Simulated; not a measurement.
# BSc2C2CaAu2Si2, r2SCAN: a self-consistent calculation at fixed positions

Program: an electronic-structure code (development build), plane waves with its own PAW datasets. The cell is a stack of two films. It was generated, and needn't be a real material.

## Input

Lengths are in Å, energies in eV and positions fractional. Keys for the starting density, mixing and convergence are left out.

```yaml
crystal:
  lattice:
    - [3.884445, 0.009226, -0.006534]
    - [1.928894, -5.704261, 0.00948]
    - [-0.013496, -0.018224, 8.082189]
  atoms:
    - { symbol: B, position: [0.533753, 0.557231, 0.26381] }
    - { symbol: Sc, position: [0.906962, 0.746572, 0.031065] }
    - { symbol: Sc, position: [0.205679, 0.184516, 0.137893] }
    - { symbol: C, position: [0.658222, 0.30241, 0.319162] }
    - { symbol: C, position: [0.397468, 0.806067, 0.227771] }
    - { symbol: Ca, position: [0.144082, 0.88764, 0.645896] }
    - { symbol: Au, position: [0.86031, 0.472974, 0.799919] }
    - { symbol: Au, position: [0.416615, 0.334616, 0.514222] }
    - { symbol: Si, position: [0.426022, 0.290422, 0.85237] }
    - { symbol: Si, position: [0.806922, 0.51595, 0.449677] }
kpoints:
  mp_grid: { grid: [5, 3, 3], shift: [0.5, 0.0, 0.5] }
magnetization:
  spin_polarized: false
scf:
  occupations: { method: gaussian, width: 0.1547 }
  lower_state_search: "off"
hamiltonian:
  pseudopotentials: { kind: paw }
  xc: r2scan
basis:
  ecutwfc: 500
```

## Result

- Free energy: -34364.0425 eV per cell, -3436.4042 eV per atom (its zero depends on the PAW datasets)
- Energy extrapolated to zero smearing: -34364.0102 eV per cell
- Valence electrons: 89
- k-points at the start of the run: 23
- Spin: not polarised

Electrons near each atom are the smooth valence density's integral over a sphere (radii in Å: B 1.15, Sc 1.40, C 1.06, Ca 1.40, Au 1.40, Si 1.40). The spheres may overlap, only waves up to 11 Å⁻¹ are summed, and the values aren't ionic charges.

| Atom | Electrons |
|---|---|
| B 1 | 3.90 |
| Sc 2 | 9.45 |
| Sc 3 | 9.51 |
| C 4 | 4.34 |
| C 5 | 3.85 |
| Ca 6 | 8.33 |
| Au 7 | 18.30 |
| Au 8 | 18.59 |
| Si 9 | 3.87 |
| Si 10 | 4.47 |

Long-wave Fourier components of the smooth valence density, as its integral over the cell times exp(-iG·r), in electrons:

| h k l | d, Å | Re | Im |
|---|---|---|---|
| 0 0 1 | 8.082 | -3.76 | 7.81 |
| 0 1 0 | 5.709 | -20.5 | -12.5 |
| 0 1 1 | 4.673 | 2.84 | 1.50 |
| 0 1 -1 | 4.653 | 5.72 | 23.8 |
| 0 0 2 | 4.041 | 0.67 | -6.29 |
| 1 0 0 | 3.683 | 2.33 | -2.50 |
| 1 1 0 | 3.672 | -6.34 | -1.09 |
| 1 0 -1 | 3.357 | 24.8 | -2.21 |
| 1 1 -1 | 3.345 | -17.4 | -10.0 |
| 1 0 1 | 3.345 | 9.48 | 19.9 |
| 1 1 1 | 3.341 | -9.82 | -12.5 |
| 0 1 2 | 3.305 | 5.21 | -19.2 |
| 0 1 -2 | 3.291 | -1.25 | 11.8 |
| 0 2 0 | 2.854 | -6.69 | 16.1 |

This state isn't known to be the ground state.
